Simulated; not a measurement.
# Ba3SnOH4PtNa2, a composed functional: a self-consistent calculation at fixed positions

Program: an electronic-structure code (development build), plane waves with its own PAW datasets. The cell is a stack of two films. It was generated, and needn't be a real material.

## Input

Lengths are in Å, energies in eV and positions fractional. Keys for the starting density, mixing and convergence are left out.

```yaml
crystal:
  lattice:
    - [5.187381, 0.000855, 0.006099]
    - [-0.227243, 5.178925, -0.000328]
    - [0.011694, -0.000116, 9.961453]
  atoms:
    - { symbol: Ba, position: [0.480882, 0.427408, 0.155784] }
    - { symbol: Ba, position: [0.467969, 0.951832, 0.436951] }
    - { symbol: Ba, position: [0.004265, 0.922966, 0.149426] }
    - { symbol: Sn, position: [0.998881, 0.425778, 0.443013] }
    - { symbol: O, position: [0.480453, 0.893495, 0.141182] }
    - { symbol: H, position: [0.876266, 0.835792, 0.676578] }
    - { symbol: H, position: [0.622874, 0.109191, 0.863543] }
    - { symbol: H, position: [0.377553, 0.335332, 0.732421] }
    - { symbol: H, position: [0.179237, 0.559855, 0.863504] }
    - { symbol: Pt, position: [0.41603, 0.310353, 0.874427] }
    - { symbol: Na, position: [0.395638, 0.835512, 0.700152] }
    - { symbol: Na, position: [0.885464, 0.339231, 0.704717] }
kpoints:
  mp_grid: { grid: [4, 4, 2], shift: [0.5, 0.5, 0.0] }
magnetization:
  spin_polarized: false
scf:
  occupations: { method: fermi_dirac }
  lower_state_search: "off"
hamiltonian:
  pseudopotentials: { kind: paw }
  xc: { exchange: rpw86, correlation: lda }
total_charge: -2
basis:
  ecutwfc: 420
```

## Result

- Free energy: -40681.4258 eV per cell, -3390.1188 eV per atom (its zero depends on the PAW datasets)
- Energy extrapolated to zero smearing: -40681.3589 eV per cell
- Valence electrons: 92
- k-points at the start of the run: 16
- Spin: not polarised

Electrons near each atom are the smooth valence density's integral over a sphere (radii in Å: Ba 1.40, Sn 1.40, O 0.95, H 0.66, Pt 1.40, Na 1.40). The spheres may overlap, only waves up to 11 Å⁻¹ are summed, and the values aren't ionic charges.

| Atom | Electrons |
|---|---|
| Ba 1 | 7.60 |
| Ba 2 | 7.49 |
| Ba 3 | 7.51 |
| Sn 4 | 12.44 |
| O 5 | 5.70 |
| H 6 | 0.64 |
| H 7 | 0.82 |
| H 8 | 0.90 |
| H 9 | 0.69 |
| Pt 10 | 17.52 |
| Na 11 | 8.34 |
| Na 12 | 8.38 |

Long-wave Fourier components of the smooth valence density, as its integral over the cell times exp(-iG·r), in electrons:

| h k l | d, Å | Re | Im |
|---|---|---|---|
| 0 0 1 | 9.961 | 1.02 | 4.83 |
| 1 0 0 | 5.182 | -14.0 | -10.2 |
| 0 1 0 | 5.179 | -5.70 | -13.8 |
| 0 0 2 | 4.981 | -7.15 | 1.60 |
| 1 0 1 | 4.602 | -14.1 | -12.0 |
| 0 1 -1 | 4.595 | -8.54 | 1.14 |
| 0 1 1 | 4.595 | 14.0 | -10.7 |
| 1 0 -1 | 4.593 | -20.4 | 1.08 |
| 1 -1 0 | 3.746 | -12.2 | 0.52 |
| 1 0 2 | 3.595 | 11.9 | -3.66 |
| 0 1 -2 | 3.590 | -21.1 | 9.23 |
| 0 1 2 | 3.590 | 14.4 | -14.0 |
| 1 0 -2 | 3.587 | -0.68 | 2.63 |
| 1 1 0 | 3.586 | -8.50 | -3.93 |

This state isn't known to be the ground state.
